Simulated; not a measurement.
# Pd3La, PBE: a self-consistent calculation at fixed positions

Program: an electronic-structure code (development build), plane waves with its own PAW datasets. The cell is a slab in vacuum. It was generated, and needn't be a real material.

## Input

Lengths are in Å, energies in eV and positions fractional. Keys for the starting density, mixing and convergence are left out.

```yaml
crystal:
  lattice:
    - [4.14833, 0.0, 0.0]
    - [-0.104133, 4.347833, 0.0]
    - [0.0, 0.0, 14.02173]
  atoms:
    - { symbol: Pd, position: [0.510451, 0.970463, 0.074465] }
    - { symbol: Pd, position: [0.497141, 0.543306, 0.224036] }
    - { symbol: Pd, position: [0.005534, 0.484761, 0.072132] }
    - { symbol: La, position: [0.967868, 0.975683, 0.207582] }
kpoints:
  mp_grid: { grid: [4, 4, 1], shift: [0.0, 0.5, 0.0] }
magnetization:
  spin_polarized: false
scf:
  occupations: { method: fermi_dirac }
  lower_state_search: "off"
hamiltonian:
  pseudopotentials: { kind: paw }
  xc: pbe
basis:
  ecutwfc: 420
```

## Result

- Free energy: -27168.6226 eV per cell, -6792.1556 eV per atom (its zero depends on the PAW datasets)
- Energy extrapolated to zero smearing: -27168.5907 eV per cell
- Valence electrons: 65
- k-points at the start of the run: 8
- Spin: not polarised

Electrons near each atom are the smooth valence density's integral over a sphere (radii in Å: Pd 1.40, La 1.40). The spheres may overlap, only waves up to 11 Å⁻¹ are summed, and the values aren't ionic charges.

| Atom | Electrons |
|---|---|
| Pd 1 | 17.19 |
| Pd 2 | 17.26 |
| Pd 3 | 17.13 |
| La 4 | 8.41 |

Long-wave Fourier components of the smooth valence density, as its integral over the cell times exp(-iG·r), in electrons:

| h k l | d, Å | Re | Im |
|---|---|---|---|
| 0 0 1 | 14.022 | 37.2 | -43.0 |
| 0 0 2 | 7.011 | -3.30 | -36.2 |
| 0 0 3 | 4.674 | -6.67 | -11.3 |
| 0 1 0 | 4.348 | -7.89 | 6.23 |
| 0 1 1 | 4.153 | 4.47 | 9.57 |
| 0 1 -1 | 4.153 | -6.18 | -5.60 |
| 1 0 0 | 4.147 | -8.21 | 1.44 |
| 1 0 1 | 3.977 | 0.51 | 9.05 |
| 1 0 -1 | 3.977 | -1.71 | -7.70 |
| 0 1 2 | 3.695 | 9.76 | -2.26 |
| 0 1 -2 | 3.695 | 4.63 | -4.75 |
| 1 0 2 | 3.569 | 9.21 | 1.33 |
| 1 0 -2 | 3.569 | 7.56 | -2.23 |
| 0 0 4 | 3.505 | 5.60 | -12.5 |

This state isn't known to be the ground state.
